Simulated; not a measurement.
# MoCl6K2, r2SCAN: a self-consistent calculation at fixed positions

Program: an electronic-structure code (development build), plane waves with its own PAW datasets. The cell matches entry 1535942 of the Crystallography Open Database, at 1.011 times its volume per atom.

## Input

Lengths are in Å, energies in eV and positions fractional. Keys for the starting density, mixing and convergence are left out.

```yaml
crystal:
  lattice:
    - [0.0, 4.943042, 4.943042]
    - [4.943042, 0.0, 4.943042]
    - [4.943042, 4.943042, 0.0]
  atoms:
    - { symbol: Mo, position: [0.0, 0.0, 0.0] }
    - { symbol: Cl, position: [0.765, 0.235, 0.235] }
    - { symbol: Cl, position: [0.235, 0.765, 0.235] }
    - { symbol: Cl, position: [0.235, 0.765, 0.765] }
    - { symbol: Cl, position: [0.765, 0.235, 0.765] }
    - { symbol: Cl, position: [0.235, 0.235, 0.765] }
    - { symbol: Cl, position: [0.765, 0.765, 0.235] }
    - { symbol: K, position: [0.25, 0.25, 0.25] }
    - { symbol: K, position: [0.75, 0.75, 0.75] }
kpoints:
  mp_grid: { grid: [3, 3, 3], shift: [0.0, 0.0, 0.0] }
magnetization:
  spin_polarized: false
scf:
  occupations: { method: fermi_dirac, width: 0.0164 }
  lower_state_search: "off"
hamiltonian:
  pseudopotentials: { kind: paw }
  xc: r2scan
basis:
  ecutwfc: 500
```

## Result

- Free energy: -14567.8554 eV per cell, -1618.6506 eV per atom (its zero depends on the PAW datasets)
- Energy extrapolated to zero smearing: -14567.8466 eV per cell
- Valence electrons: 74
- k-points at the start of the run: 4
- Spin: not polarised

Electrons near each atom are the smooth valence density's integral over a sphere (radii in Å: Mo 1.40, Cl 1.28, K 1.40). The spheres may overlap, only waves up to 11 Å⁻¹ are summed, and the values aren't ionic charges.

| Atom | Electrons |
|---|---|
| Mo 1 | 12.81 |
| Cl 2 | 6.28 |
| Cl 3 | 6.28 |
| Cl 4 | 6.28 |
| Cl 5 | 6.28 |
| Cl 6 | 6.28 |
| Cl 7 | 6.28 |
| K 8 | 7.78 |
| K 9 | 7.78 |

Long-wave Fourier components of the smooth valence density, as its integral over the cell times exp(-iG·r), in electrons:

| h k l | d, Å | Re | Im |
|---|---|---|---|
| 0 0 1 | 5.708 | 14.7 | 0.00 |
| 0 1 0 | 5.708 | 14.7 | 0.00 |
| 1 0 0 | 5.708 | 14.7 | 0.00 |
| 1 1 1 | 5.708 | 14.7 | 0.00 |
| 0 1 1 | 4.943 | 8.18 | 0.00 |
| 1 0 1 | 4.943 | 8.18 | 0.00 |
| 1 1 0 | 4.943 | 8.18 | 0.00 |
| 0 1 -1 | 3.495 | 11.8 | 0.00 |
| 1 0 -1 | 3.495 | 11.8 | 0.00 |
| 1 1 2 | 3.495 | 11.8 | 0.00 |
| 1 2 1 | 3.495 | 11.8 | 0.00 |
| 1 -1 0 | 3.495 | 11.8 | 0.00 |
| 2 1 1 | 3.495 | 11.8 | 0.00 |
| 0 1 2 | 2.981 | 6.88 | 0.00 |

This state isn't known to be the ground state.
